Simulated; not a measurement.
# Ba2P4, PBE: a self-consistent calculation at fixed positions

Program: an electronic-structure code (development build), plane waves with its own PAW datasets. The cell is a known structure type with other elements put in, then strained and with its atoms displaced. It was generated, and needn't be a real material.

## Input

Lengths are in Å, energies in eV and positions fractional. Keys for the starting density, mixing and convergence are left out.

```yaml
crystal:
  lattice:
    - [3.954092, -0.089502, -0.010768]
    - [-0.089502, 4.022953, -0.156483]
    - [-0.021995, -0.319637, 8.351972]
  atoms:
    - { symbol: Ba, position: [0.995181, 0.497244, 0.276984] }
    - { symbol: Ba, position: [0.497171, 0.040268, 0.718864] }
    - { symbol: P, position: [0.987767, 0.488806, 0.633829] }
    - { symbol: P, position: [0.489827, 0.97683, 0.353306] }
    - { symbol: P, position: [0.996768, 0.989675, 0.004992] }
    - { symbol: P, position: [0.498443, 0.498433, 0.984389] }
kpoints:
  mp_grid: { grid: [5, 5, 2], shift: [0.5, 0.0, 0.0] }
magnetization:
  spin_polarized: false
scf:
  occupations: { method: fermi_dirac }
  lower_state_search: "off"
hamiltonian:
  pseudopotentials: { kind: paw }
  xc: pbe
basis:
  ecutwfc: 420
```

## Result

- Free energy: -14920.0053 eV per cell, -2486.6675 eV per atom (its zero depends on the PAW datasets)
- Energy extrapolated to zero smearing: -14919.9296 eV per cell
- Valence electrons: 40
- k-points at the start of the run: 26
- Spin: not polarised

Electrons near each atom are the smooth valence density's integral over a sphere (radii in Å: Ba 1.40, P 1.39). The spheres may overlap, only waves up to 11 Å⁻¹ are summed, and the values aren't ionic charges.

| Atom | Electrons |
|---|---|
| Ba 1 | 7.62 |
| Ba 2 | 7.63 |
| P 3 | 4.32 |
| P 4 | 4.31 |
| P 5 | 4.19 |
| P 6 | 4.22 |

Long-wave Fourier components of the smooth valence density, as its integral over the cell times exp(-iG·r), in electrons:

| h k l | d, Å | Re | Im |
|---|---|---|---|
| 0 0 1 | 8.333 | 0.01 | 0.03 |
| 0 0 2 | 4.167 | -5.78 | 0.02 |
| 0 1 0 | 4.011 | -0.20 | -1.06 |
| 1 0 0 | 3.951 | -0.01 | 0.13 |
| 0 1 -1 | 3.728 | -1.47 | -4.81 |
| 1 0 -1 | 3.581 | 0.02 | 5.58 |
| 1 0 1 | 3.559 | -0.06 | -5.56 |
| 0 1 1 | 3.510 | 1.52 | 4.93 |
| 0 1 -2 | 3.008 | 0.58 | 0.35 |
| 1 -1 0 | 2.881 | -6.18 | -0.82 |
| 1 0 -2 | 2.878 | 0.03 | 1.26 |
| 1 0 2 | 2.856 | 0.39 | -1.23 |
| 0 1 2 | 2.784 | -0.63 | 1.12 |
| 0 0 3 | 2.778 | 8.14 | 0.71 |

This state isn't known to be the ground state.
